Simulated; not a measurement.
# Hf2Te2Ge2, a composed functional: a self-consistent calculation at fixed positions

Program: an electronic-structure code (development build), plane waves with its own PAW datasets. The cell is strained, with displaced atoms. It was generated, and needn't be a real material.

## Input

Lengths are in Å, energies in eV and positions fractional. Keys for the starting density, mixing and convergence are left out.

```yaml
crystal:
  lattice:
    - [3.915728, -0.005256, 0.077146]
    - [-0.005256, 3.990311, -0.140581]
    - [0.169442, -0.30877, 8.732385]
  atoms:
    - { symbol: Hf, position: [0.938473, 0.457838, 0.225378] }
    - { symbol: Hf, position: [0.393025, 0.980194, 0.770814] }
    - { symbol: Te, position: [0.071643, 0.481362, 0.628675] }
    - { symbol: Te, position: [0.501415, 0.916606, 0.387756] }
    - { symbol: Ge, position: [0.989615, 0.009739, 0.028766] }
    - { symbol: Ge, position: [0.471253, 0.449781, 0.995084] }
kpoints:
  mp_grid: { grid: [5, 5, 2], shift: [0.5, 0.0, 0.0] }
magnetization:
  spin_polarized: false
scf:
  occupations: { method: fermi_dirac }
  lower_state_search: "off"
hamiltonian:
  pseudopotentials: { kind: paw }
  xc: { exchange: { pbe: 0.75, rpw86: 0.25 }, correlation: lyp }
basis:
  ecutwfc: 420
```

## Result

- Free energy: -54038.5586 eV per cell, -9006.4264 eV per atom (its zero depends on the PAW datasets)
- Energy extrapolated to zero smearing: -54038.5341 eV per cell
- Valence electrons: 112
- k-points at the start of the run: 26
- Spin: not polarised

Electrons near each atom are the smooth valence density's integral over a sphere (radii in Å: Hf 1.40, Te 1.40, Ge 1.40). The spheres may overlap, only waves up to 11 Å⁻¹ are summed, and the values aren't ionic charges.

| Atom | Electrons |
|---|---|
| Hf 1 | 24.05 |
| Hf 2 | 24.07 |
| Te 3 | 14.34 |
| Te 4 | 14.25 |
| Ge 5 | 13.28 |
| Ge 6 | 13.15 |

Long-wave Fourier components of the smooth valence density, as its integral over the cell times exp(-iG·r), in electrons:

| h k l | d, Å | Re | Im |
|---|---|---|---|
| 0 0 1 | 8.711 | 11.8 | -0.78 |
| 0 0 2 | 4.356 | -16.6 | -4.46 |
| 0 1 0 | 3.983 | -0.40 | -2.50 |
| 1 0 0 | 3.913 | 1.95 | -11.1 |
| 0 1 -1 | 3.723 | 3.19 | -29.4 |
| 1 0 1 | 3.623 | 25.3 | -19.3 |
| 0 1 1 | 3.529 | -2.67 | 13.4 |
| 1 0 -1 | 3.519 | -20.3 | 21.9 |
| 0 1 -2 | 3.048 | 8.84 | -23.9 |
| 1 0 2 | 2.969 | -3.58 | -26.8 |
| 0 0 3 | 2.904 | 15.0 | -6.35 |
| 1 0 -2 | 2.856 | -5.35 | 32.4 |
| 0 1 2 | 2.841 | -6.58 | 21.4 |
| 1 -1 0 | 2.792 | -27.0 | -1.58 |

This state isn't known to be the ground state.
